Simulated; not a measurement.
# Au4Pd2, PBE0: a self-consistent calculation at fixed positions

Program: an electronic-structure code (development build), plane waves with its own PAW datasets. The cell is a known structure type with other elements put in, at an estimated volume. It was generated, and needn't be a real material.

## Input

Lengths are in Å, energies in eV and positions fractional. Keys for the starting density, mixing and convergence are left out.

```yaml
crystal:
  lattice:
    - [0.0, 0.0, 5.163668]
    - [3.177541, -3.177541, 2.581834]
    - [3.177541, 3.177541, -2.581834]
  atoms:
    - { symbol: Au, position: [0.6635, 0.5, 0.827] }
    - { symbol: Au, position: [0.1635, 0.173, 0.5] }
    - { symbol: Au, position: [0.3365, 0.5, 0.173] }
    - { symbol: Au, position: [0.8365, 0.827, 0.5] }
    - { symbol: Pd, position: [0.25, 0.0, 0.0] }
    - { symbol: Pd, position: [0.75, 0.0, 0.0] }
kpoints:
  mp_grid: { grid: [3, 2, 2], shift: [0, 0, 0] }
magnetization:
  spin_polarized: false
scf:
  occupations: { method: cold, width: 0.0807 }
hamiltonian:
  pseudopotentials: { kind: paw }
  xc: pbe0
basis:
  ecutwfc: 420
```

## Result

The hybrid ran on the mesh above. Its free energy and density were then corrected to a 5×4×4 mesh, by adding the change that a PBE run showed between the two meshes.

- Free energy: -66546.1729 eV per cell, -11091.0288 eV per atom (its zero depends on the PAW datasets)
- Valence electrons: 112
- k-points at the start of the run: 6
- Spin: not polarised

Electrons near each atom are the smooth valence density's integral over a sphere (radii in Å: Au 1.40, Pd 1.40). The spheres may overlap, only waves up to 11 Å⁻¹ are summed, and the values aren't ionic charges.

| Atom | Electrons |
|---|---|
| Au 1 | 17.81 |
| Au 2 | 17.81 |
| Au 3 | 17.81 |
| Au 4 | 17.81 |
| Pd 5 | 17.60 |
| Pd 6 | 17.60 |

Long-wave Fourier components of the smooth valence density, as its integral over the cell times exp(-iG·r), in electrons:

| h k l | d, Å | Re | Im |
|---|---|---|---|
| 0 0 1 | 4.494 | 13.2 | 0.00 |
| 0 1 0 | 4.494 | 13.2 | 0.00 |
| 0 1 1 | 3.178 | 1.44 | 0.00 |
| 0 1 -1 | 3.178 | 1.45 | 0.00 |
| 2 1 -1 | 2.582 | 20.0 | 0.00 |
| 1 0 1 | 2.490 | -29.3 | 0.00 |
| 1 0 -2 | 2.490 | 29.3 | 0.00 |
| 1 1 1 | 2.490 | 29.3 | 0.00 |
| 1 1 -2 | 2.490 | -29.3 | 0.00 |
| 1 2 0 | 2.490 | -29.3 | 0.00 |
| 1 2 -1 | 2.490 | 29.3 | 0.00 |
| 1 -1 0 | 2.490 | 29.3 | 0.00 |
| 1 -1 -1 | 2.490 | -29.3 | 0.00 |
| 0 0 2 | 2.247 | 24.9 | 0.00 |

This state isn't known to be the ground state.
